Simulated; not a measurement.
# Au2ErSi2, PBE: a self-consistent calculation at fixed positions

Program: an electronic-structure code (development build), plane waves with its own PAW datasets. The cell is strained, with displaced atoms. It was generated, and needn't be a real material.

## Input

Lengths are in Å, energies in eV and positions fractional. Keys for the starting density, mixing and convergence are left out.

```yaml
crystal:
  lattice:
    - [0.074498, 4.176807, -0.039843]
    - [4.449033, 0.074498, 0.006075]
    - [2.254487, 2.173391, -4.980482]
  atoms:
    - { symbol: Au, position: [0.748968, 0.259058, 0.495051] }
    - { symbol: Au, position: [0.241878, 0.753054, 0.504879] }
    - { symbol: Er, position: [0.005876, 0.002013, 0.9935] }
    - { symbol: Si, position: [0.393665, 0.387958, 0.216239] }
    - { symbol: Si, position: [0.601661, 0.611252, 0.778647] }
kpoints:
  mp_grid: { grid: [5, 5, 4], shift: [0.5, 0.0, 0.5] }
magnetization:
  spin_polarized: false
scf:
  occupations: { method: fermi_dirac }
  lower_state_search: "off"
hamiltonian:
  pseudopotentials: { kind: paw }
  xc: pbe
basis:
  ecutwfc: 420
```

## Result

- Free energy: -39658.9645 eV per cell, -7931.7929 eV per atom (its zero depends on the PAW datasets)
- Energy extrapolated to zero smearing: -39658.6785 eV per cell
- Valence electrons: 68
- k-points at the start of the run: 50
- Spin: not polarised

Electrons near each atom are the smooth valence density's integral over a sphere (radii in Å: Au 1.40, Er 1.40, Si 1.40). The spheres may overlap, only waves up to 11 Å⁻¹ are summed, and the values aren't ionic charges.

| Atom | Electrons |
|---|---|
| Au 1 | 18.03 |
| Au 2 | 18.03 |
| Er 3 | 19.96 |
| Si 4 | 3.67 |
| Si 5 | 3.70 |

Long-wave Fourier components of the smooth valence density, as its integral over the cell times exp(-iG·r), in electrons:

| h k l | d, Å | Re | Im |
|---|---|---|---|
| 0 0 1 | 4.963 | -12.0 | 0.77 |
| 0 1 0 | 4.063 | 13.4 | -0.20 |
| 0 1 1 | 4.053 | 13.6 | 0.44 |
| 1 0 1 | 3.875 | 14.1 | -0.02 |
| 1 0 0 | 3.822 | 14.3 | -0.64 |
| 1 1 1 | 3.098 | -6.87 | 0.17 |
| 1 -1 0 | 2.992 | -6.71 | -1.90 |
| 0 1 -1 | 2.659 | 15.0 | -0.77 |
| 0 1 2 | 2.650 | 14.7 | 0.90 |
| 1 1 2 | 2.642 | 34.2 | 0.26 |
| 1 0 2 | 2.618 | 12.9 | 0.59 |
| 1 1 0 | 2.614 | 33.9 | -0.84 |
| 1 -1 1 | 2.581 | 33.3 | 1.57 |
| 1 0 -1 | 2.569 | 12.3 | -1.04 |

This state isn't known to be the ground state.
